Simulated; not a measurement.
# AgLa, a composed functional: a self-consistent calculation at fixed positions

Program: an electronic-structure code (development build), plane waves with its own PAW datasets. The cell is a known structure type with other elements put in, then strained and with its atoms displaced. It was generated, and needn't be a real material.

## Input

Lengths are in Å, energies in eV and positions fractional. Keys for the starting density, mixing and convergence are left out.

```yaml
crystal:
  lattice:
    - [3.603159, -0.200753, 0.071991]
    - [-0.200753, 3.594927, 0.069838]
    - [0.071991, 0.069838, 3.866313]
  atoms:
    - { symbol: Ag, position: [0.98538, 0.011528, 0.953805] }
    - { symbol: La, position: [0.506809, 0.499748, 0.528526] }
kpoints:
  mp_grid: { grid: [5, 5, 5], shift: [0.0, 0.0, 0.0] }
magnetization:
  spin_polarized: false
scf:
  occupations: { method: fermi_dirac }
  lower_state_search: "off"
hamiltonian:
  pseudopotentials: { kind: paw }
  xc: { exchange: { pbe: 0.57, slater: 0.43 }, correlation: pbe }
basis:
  ecutwfc: 420
```

## Result

- Free energy: -13658.4153 eV per cell, -6829.2077 eV per atom (its zero depends on the PAW datasets)
- Energy extrapolated to zero smearing: -13658.3779 eV per cell
- Valence electrons: 30
- k-points at the start of the run: 63
- Spin: not polarised

Electrons near each atom are the smooth valence density's integral over a sphere (radii in Å: Ag 1.40, La 1.40). The spheres may overlap, only waves up to 11 Å⁻¹ are summed, and the values aren't ionic charges.

| Atom | Electrons |
|---|---|
| Ag 1 | 18.18 |
| La 2 | 8.28 |

Long-wave Fourier components of the smooth valence density, as its integral over the cell times exp(-iG·r), in electrons:

| h k l | d, Å | Re | Im |
|---|---|---|---|
| 0 0 1 | 3.862 | 8.46 | 5.25 |
| 1 0 0 | 3.584 | 8.91 | 1.52 |
| 0 1 0 | 3.576 | 8.93 | -1.04 |
| 1 -1 0 | 2.687 | 14.5 | 1.74 |
| 1 0 1 | 2.684 | 13.8 | 3.59 |
| 0 1 1 | 2.679 | 14.3 | 1.92 |
| 1 0 -1 | 2.574 | 13.8 | -1.80 |
| 0 1 -1 | 2.572 | 13.2 | -3.41 |
| 1 1 0 | 2.400 | 12.8 | 0.09 |
| 1 -1 1 | 2.206 | 6.39 | 4.57 |
| 1 -1 -1 | 2.205 | 7.25 | -1.46 |
| 1 1 1 | 2.091 | 6.65 | 3.04 |
| 1 1 -1 | 1.990 | 6.47 | -2.38 |
| 0 0 2 | 1.931 | 7.70 | 3.93 |

This state isn't known to be the ground state.
